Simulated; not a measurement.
# TaF3, r2SCAN: a self-consistent calculation at fixed positions

Program: an electronic-structure code (development build), plane waves with its own PAW datasets. The cell is strained, with displaced atoms. It was generated, and needn't be a real material.

## Input

Lengths are in Å, energies in eV and positions fractional. Keys for the starting density, mixing and convergence are left out.

```yaml
crystal:
  lattice:
    - [3.891445, -0.032715, 0.006378]
    - [-0.032715, 3.870496, 0.001108]
    - [0.006378, 0.001108, 3.988028]
  atoms:
    - { symbol: Ta, position: [0.988993, 0.010286, 0.000291] }
    - { symbol: F, position: [0.500119, 0.005025, 0.011241] }
    - { symbol: F, position: [0.998005, 0.509703, 0.957932] }
    - { symbol: F, position: [0.017178, 0.008152, 0.501546] }
kpoints:
  mp_grid: { grid: [5, 5, 5], shift: [0.0, 0.0, 0.5] }
magnetization:
  spin_polarized: false
scf:
  occupations: { method: fermi_dirac }
  lower_state_search: "off"
hamiltonian:
  pseudopotentials: { kind: paw }
  xc: r2scan
basis:
  ecutwfc: 500
```

## Result

- Free energy: -12374.6392 eV per cell, -3093.6598 eV per atom (its zero depends on the PAW datasets)
- Energy extrapolated to zero smearing: -12374.5979 eV per cell
- Valence electrons: 34
- k-points at the start of the run: 63
- Spin: not polarised

Electrons near each atom are the smooth valence density's integral over a sphere (radii in Å: Ta 1.40, F 0.96). The spheres may overlap, only waves up to 11 Å⁻¹ are summed, and the values aren't ionic charges.

| Atom | Electrons |
|---|---|
| Ta 1 | 12.12 |
| F 2 | 6.87 |
| F 3 | 6.87 |
| F 4 | 6.83 |

Long-wave Fourier components of the smooth valence density, as its integral over the cell times exp(-iG·r), in electrons:

| h k l | d, Å | Re | Im |
|---|---|---|---|
| 0 0 1 | 3.988 | 14.4 | 1.21 |
| 1 0 0 | 3.891 | 14.4 | -0.01 |
| 0 1 0 | 3.870 | 14.4 | -0.67 |
| 1 0 1 | 2.790 | 0.65 | 2.84 |
| 1 0 -1 | 2.780 | 0.66 | -0.72 |
| 0 1 1 | 2.778 | 0.88 | -1.68 |
| 0 1 -1 | 2.776 | 1.06 | 1.72 |
| 1 -1 0 | 2.767 | 0.75 | -0.03 |
| 1 1 0 | 2.721 | 0.64 | -0.37 |
| 1 -1 1 | 2.276 | -8.81 | -0.42 |
| 1 -1 -1 | 2.272 | -8.96 | 1.23 |
| 1 1 1 | 2.251 | -8.81 | 0.27 |
| 1 1 -1 | 2.245 | -8.72 | 1.90 |
| 0 0 2 | 1.994 | 15.0 | 1.36 |

This state isn't known to be the ground state.
